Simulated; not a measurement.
# F6TlCs3, a composed functional: a self-consistent calculation at fixed positions

Program: an electronic-structure code (development build), plane waves with its own PAW datasets. The cell is strained, with displaced atoms. It was generated, and needn't be a real material.

## Input

Lengths are in Å, energies in eV and positions fractional. Keys for the starting density, mixing and convergence are left out.

```yaml
crystal:
  lattice:
    - [-0.001269, 6.652978, 0.02708]
    - [6.715478, -0.001269, 0.046066]
    - [3.324404, 3.306632, -4.620851]
  atoms:
    - { symbol: F, position: [0.001469, 0.290032, 0.001726] }
    - { symbol: F, position: [0.291872, 0.00314, 0.000936] }
    - { symbol: F, position: [0.998866, 0.710253, 0.003616] }
    - { symbol: F, position: [0.710034, 0.000941, 0.002959] }
    - { symbol: Tl, position: [0.99621, 0.000351, 0.999163] }
    - { symbol: F, position: [0.208338, 0.210187, 0.577012] }
    - { symbol: F, position: [0.788312, 0.796866, 0.423333] }
    - { symbol: Cs, position: [0.502775, 0.503135, 0.998645] }
    - { symbol: Cs, position: [0.759132, 0.25518, 0.500916] }
    - { symbol: Cs, position: [0.248, 0.752174, 0.500642] }
kpoints:
  mp_grid: { grid: [2, 2, 2], shift: [0, 0, 0] }
magnetization:
  spin_polarized: false
scf:
  occupations: { method: fermi_dirac }
hamiltonian:
  pseudopotentials: { kind: paw }
  xc: { exchange: pbe, correlation: pbe, exx: { coeff: 0.327 } }
basis:
  ecutwfc: 420
```

## Result

The hybrid ran on the mesh above. Its free energy and density were then corrected to a 4×4×4 mesh, by adding the change that a PBE run showed between the two meshes.

- Free energy: -33326.1534 eV per cell, -3332.6153 eV per atom (its zero depends on the PAW datasets)
- Valence electrons: 82
- k-points at the start of the run: 8
- Spin: not polarised

Electrons near each atom are the smooth valence density's integral over a sphere (radii in Å: F 0.96, Tl 1.40, Cs 1.40). The spheres may overlap, only waves up to 11 Å⁻¹ are summed, and the values aren't ionic charges.

| Atom | Electrons |
|---|---|
| F 1 | 6.83 |
| F 2 | 6.82 |
| F 3 | 6.84 |
| F 4 | 6.86 |
| Tl 5 | 12.43 |
| F 6 | 6.82 |
| F 7 | 6.82 |
| Cs 8 | 6.71 |
| Cs 9 | 6.73 |
| Cs 10 | 6.73 |

Long-wave Fourier components of the smooth valence density, as its integral over the cell times exp(-iG·r), in electrons:

| h k l | d, Å | Re | Im |
|---|---|---|---|
| 0 1 0 | 5.483 | 17.6 | -0.15 |
| 1 0 0 | 5.435 | 17.8 | 0.36 |
| 0 1 1 | 5.411 | 17.1 | -0.26 |
| 1 0 1 | 5.393 | 16.7 | 0.19 |
| 1 -1 0 | 4.727 | 10.6 | 0.65 |
| 1 1 1 | 4.725 | 10.4 | 0.64 |
| 0 0 1 | 4.657 | 18.5 | -0.22 |
| 0 2 1 | 3.357 | 32.0 | -1.27 |
| 1 1 0 | 3.343 | 2.27 | -0.14 |
| 2 0 1 | 3.326 | 31.8 | 0.20 |
| 1 -1 1 | 3.324 | 2.43 | -0.03 |
| 1 -1 -1 | 3.311 | 2.13 | -0.29 |
| 1 1 2 | 3.291 | 1.85 | 0.13 |
| 1 2 1 | 2.866 | -4.85 | 0.47 |

This state isn't known to be the ground state.
